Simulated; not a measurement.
# FeSnAg2S4, r2SCAN: a self-consistent calculation at fixed positions

Program: an electronic-structure code (development build), plane waves with its own PAW datasets. The cell is strained, with displaced atoms. It was generated, and needn't be a real material.

## Input

Lengths are in Å, energies in eV and positions fractional. Keys for the starting density, mixing and convergence are left out.

```yaml
crystal:
  lattice:
    - [-0.007569, 5.632142, -0.021597]
    - [5.803565, -0.007569, 0.071898]
    - [2.829357, 2.832905, -5.49232]
  atoms:
    - { symbol: Fe, position: [0.952819, 0.995675, 0.015958] }
    - { symbol: Sn, position: [0.490113, 0.483142, 0.976998] }
    - { symbol: Ag, position: [0.260849, 0.758679, 0.48734] }
    - { symbol: Ag, position: [0.755979, 0.237312, 0.503765] }
    - { symbol: S, position: [0.388738, 0.393052, 0.726529] }
    - { symbol: S, position: [0.614231, 0.132724, 0.257804] }
    - { symbol: S, position: [0.913211, 0.880713, 0.710411] }
    - { symbol: S, position: [0.136102, 0.642865, 0.261657] }
kpoints:
  mp_grid: { grid: [4, 4, 3], shift: [0.5, 0.0, 0.5] }
magnetization:
  spin_polarized: true
scf:
  occupations: { method: fermi_dirac }
hamiltonian:
  pseudopotentials: { kind: paw }
  xc: r2scan
basis:
  ecutwfc: 500
```

## Result

- Free energy: -29356.7873 eV per cell, -3669.5984 eV per atom (its zero depends on the PAW datasets)
- Energy extrapolated to zero smearing: -29356.7814 eV per cell
- Valence electrons: 92
- k-points at the start of the run: 24
- Spin: collinear
- Total spin moment of the cell: about 4.0 μB

Electrons near each atom are the smooth valence density's integral over a sphere (radii in Å: Fe 1.40, Sn 1.40, Ag 1.40, S 1.32). The spheres may overlap, only waves up to 11 Å⁻¹ are summed, and the values aren't ionic charges. The spin moments are the program's own, from other spheres that don't overlap.

| Atom | Electrons | Spin moment, μB |
|---|---|---|
| Fe 1 | 14.99 | 3.38 |
| Sn 2 | 12.27 | 0.00 |
| Ag 3 | 18.51 | 0.04 |
| Ag 4 | 18.23 | 0.03 |
| S 5 | 5.54 | 0.03 |
| S 6 | 5.51 | 0.05 |
| S 7 | 5.48 | 0.05 |
| S 8 | 5.42 | 0.04 |

Long-wave Fourier components of the smooth valence density, as its integral over the cell times exp(-iG·r), in electrons:

| h k l | d, Å | Re | Im |
|---|---|---|---|
| 0 0 1 | 5.516 | -10.2 | -0.87 |
| 0 1 0 | 5.189 | 5.00 | -0.28 |
| 0 1 1 | 5.084 | 2.34 | -4.66 |
| 1 0 1 | 5.032 | 1.23 | 1.15 |
| 1 0 0 | 5.001 | 1.71 | 2.40 |
| 1 -1 0 | 4.046 | -7.59 | 3.70 |
| 1 1 1 | 4.036 | -8.07 | 5.50 |
| 1 -1 1 | 3.299 | 46.3 | 14.1 |
| 1 1 0 | 3.276 | 48.3 | 16.0 |
| 1 1 2 | 3.239 | 45.6 | -6.10 |
| 1 -1 -1 | 3.228 | 45.0 | -11.3 |
| 0 1 -1 | 3.142 | -0.09 | 1.92 |
| 1 0 2 | 3.090 | 6.52 | -1.46 |
| 0 1 2 | 3.072 | 3.20 | -5.76 |

This state isn't known to be the ground state.
